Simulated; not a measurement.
# Pt4Y2Si4, ωPBEh: a self-consistent calculation at fixed positions

Program: an electronic-structure code (development build), plane waves with its own PAW datasets. The cell is a known structure type with other elements put in, at an estimated volume. It was generated, and needn't be a real material.

## Input

Lengths are in Å, energies in eV and positions fractional. Keys for the starting density, mixing and convergence are left out.

```yaml
crystal:
  lattice:
    - [4.087854, 0.0, 0.0]
    - [0.0, 4.087854, 0.0]
    - [0.0, 0.0, 9.757844]
  atoms:
    - { symbol: Pt, position: [0.75, 0.25, 0.0] }
    - { symbol: Pt, position: [0.25, 0.75, 0.0] }
    - { symbol: Pt, position: [0.25, 0.25, 0.626] }
    - { symbol: Pt, position: [0.75, 0.75, 0.374] }
    - { symbol: "Y", position: [0.25, 0.25, 0.252] }
    - { symbol: "Y", position: [0.75, 0.75, 0.748] }
    - { symbol: Si, position: [0.75, 0.25, 0.5] }
    - { symbol: Si, position: [0.25, 0.75, 0.5] }
    - { symbol: Si, position: [0.25, 0.25, 0.867] }
    - { symbol: Si, position: [0.75, 0.75, 0.133] }
kpoints:
  mp_grid: { grid: [3, 3, 1], shift: [0, 0, 0] }
magnetization:
  spin_polarized: false
scf:
  occupations: { method: methfessel_paxton, width: 0.0476 }
hamiltonian:
  pseudopotentials: { kind: paw }
  xc: wpbeh
basis:
  ecutwfc: 420
```

## Result

The hybrid ran on the mesh above. Its free energy and density were then corrected to a 5×5×2 mesh, by adding the change that a PBE run showed between the two meshes.

- Free energy: -60314.8181 eV per cell, -6031.4818 eV per atom (its zero depends on the PAW datasets)
- Valence electrons: 110
- k-points at the start of the run: 3
- Spin: not polarised

Electrons near each atom are the smooth valence density's integral over a sphere (radii in Å: Pt 1.40, Y 1.40, Si 1.40). The spheres may overlap, only waves up to 11 Å⁻¹ are summed, and the values aren't ionic charges.

| Atom | Electrons |
|---|---|
| Pt 1 | 17.36 |
| Pt 2 | 17.36 |
| Pt 3 | 17.56 |
| Pt 4 | 17.56 |
| Y 5 | 8.87 |
| Y 6 | 8.87 |
| Si 7 | 3.97 |
| Si 8 | 3.97 |
| Si 9 | 4.04 |
| Si 10 | 4.04 |

Long-wave Fourier components of the smooth valence density, as its integral over the cell times exp(-iG·r), in electrons:

| h k l | d, Å | Re | Im |
|---|---|---|---|
| 0 0 1 | 9.758 | 7.57 | 0.00 |
| 0 0 2 | 4.879 | 17.5 | 0.00 |
| 0 1 1 | 3.770 | 7.98 | 0.00 |
| 0 1 -1 | 3.770 | -7.98 | 0.00 |
| 1 0 1 | 3.770 | 7.98 | 0.00 |
| 1 0 -1 | 3.770 | -7.98 | 0.00 |
| 0 0 3 | 3.253 | 35.8 | 0.00 |
| 0 1 2 | 3.133 | -19.9 | 0.00 |
| 0 1 -2 | 3.133 | 19.9 | 0.00 |
| 1 0 2 | 3.133 | -19.9 | 0.00 |
| 1 0 -2 | 3.133 | 19.9 | 0.00 |
| 1 1 0 | 2.890 | -9.76 | 0.00 |
| 1 -1 0 | 2.890 | 9.76 | 0.00 |
| 1 1 1 | 2.772 | 31.5 | 0.00 |

This state isn't known to be the ground state.
